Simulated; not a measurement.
# NaCl6YCs2, r2SCAN: a self-consistent calculation at fixed positions

Program: an electronic-structure code (development build), plane waves with its own PAW datasets. The cell is a known structure type with other elements put in, at an estimated volume. It was generated, and needn't be a real material.

## Input

Lengths are in Å, energies in eV and positions fractional. Keys for the starting density, mixing and convergence are left out.

```yaml
crystal:
  lattice:
    - [0.0, 5.425614, 5.425614]
    - [5.425614, 0.0, 5.425614]
    - [5.425614, 5.425614, 0.0]
  atoms:
    - { symbol: Na, position: [0.5, 0.5, 0.5] }
    - { symbol: Cl, position: [0.7554, 0.2446, 0.2446] }
    - { symbol: Cl, position: [0.2446, 0.7554, 0.2446] }
    - { symbol: Cl, position: [0.2446, 0.7554, 0.7554] }
    - { symbol: Cl, position: [0.7554, 0.2446, 0.7554] }
    - { symbol: Cl, position: [0.2446, 0.2446, 0.7554] }
    - { symbol: Cl, position: [0.7554, 0.7554, 0.2446] }
    - { symbol: "Y", position: [0.0, 0.0, 0.0] }
    - { symbol: Cs, position: [0.25, 0.25, 0.25] }
    - { symbol: Cs, position: [0.75, 0.75, 0.75] }
kpoints:
  mp_grid: { grid: [3, 3, 3], shift: [0.0, 0.0, 0.0] }
magnetization:
  spin_polarized: false
scf:
  occupations: { method: fermi_dirac }
  lower_state_search: "off"
hamiltonian:
  pseudopotentials: { kind: paw }
  xc: r2scan
basis:
  ecutwfc: 500
```

## Result

- Free energy: -23246.0553 eV per cell, -2324.6055 eV per atom (its zero depends on the PAW datasets)
- Energy extrapolated to zero smearing: -23246.0553 eV per cell
- Valence electrons: 80
- k-points at the start of the run: 4
- Spin: not polarised

Electrons near each atom are the smooth valence density's integral over a sphere (radii in Å: Na 1.40, Cl 1.28, Y 1.40, Cs 1.40). The spheres may overlap, only waves up to 11 Å⁻¹ are summed, and the values aren't ionic charges.

| Atom | Electrons |
|---|---|
| Na 1 | 8.25 |
| Cl 2 | 6.25 |
| Cl 3 | 6.25 |
| Cl 4 | 6.25 |
| Cl 5 | 6.25 |
| Cl 6 | 6.25 |
| Cl 7 | 6.25 |
| Y 8 | 8.75 |
| Cs 9 | 6.67 |
| Cs 10 | 6.67 |

Long-wave Fourier components of the smooth valence density, as its integral over the cell times exp(-iG·r), in electrons:

| h k l | d, Å | Re | Im |
|---|---|---|---|
| 0 0 1 | 6.265 | 1.85 | 0.00 |
| 0 1 0 | 6.265 | 1.85 | 0.00 |
| 1 0 0 | 6.265 | 1.85 | 0.00 |
| 1 1 1 | 6.265 | 1.85 | 0.00 |
| 0 1 1 | 5.426 | 15.4 | 0.00 |
| 1 0 1 | 5.426 | 15.4 | 0.00 |
| 1 1 0 | 5.426 | 15.4 | 0.00 |
| 1 -1 0 | 3.837 | 13.2 | 0.00 |
| 0 1 -1 | 3.837 | 13.2 | 0.00 |
| 1 0 -1 | 3.837 | 13.2 | 0.00 |
| 1 2 1 | 3.837 | 13.2 | 0.00 |
| 2 1 1 | 3.837 | 13.2 | 0.00 |
| 1 1 2 | 3.837 | 13.2 | 0.00 |
| 1 -1 1 | 3.272 | -1.47 | 0.00 |

This state isn't known to be the ground state.
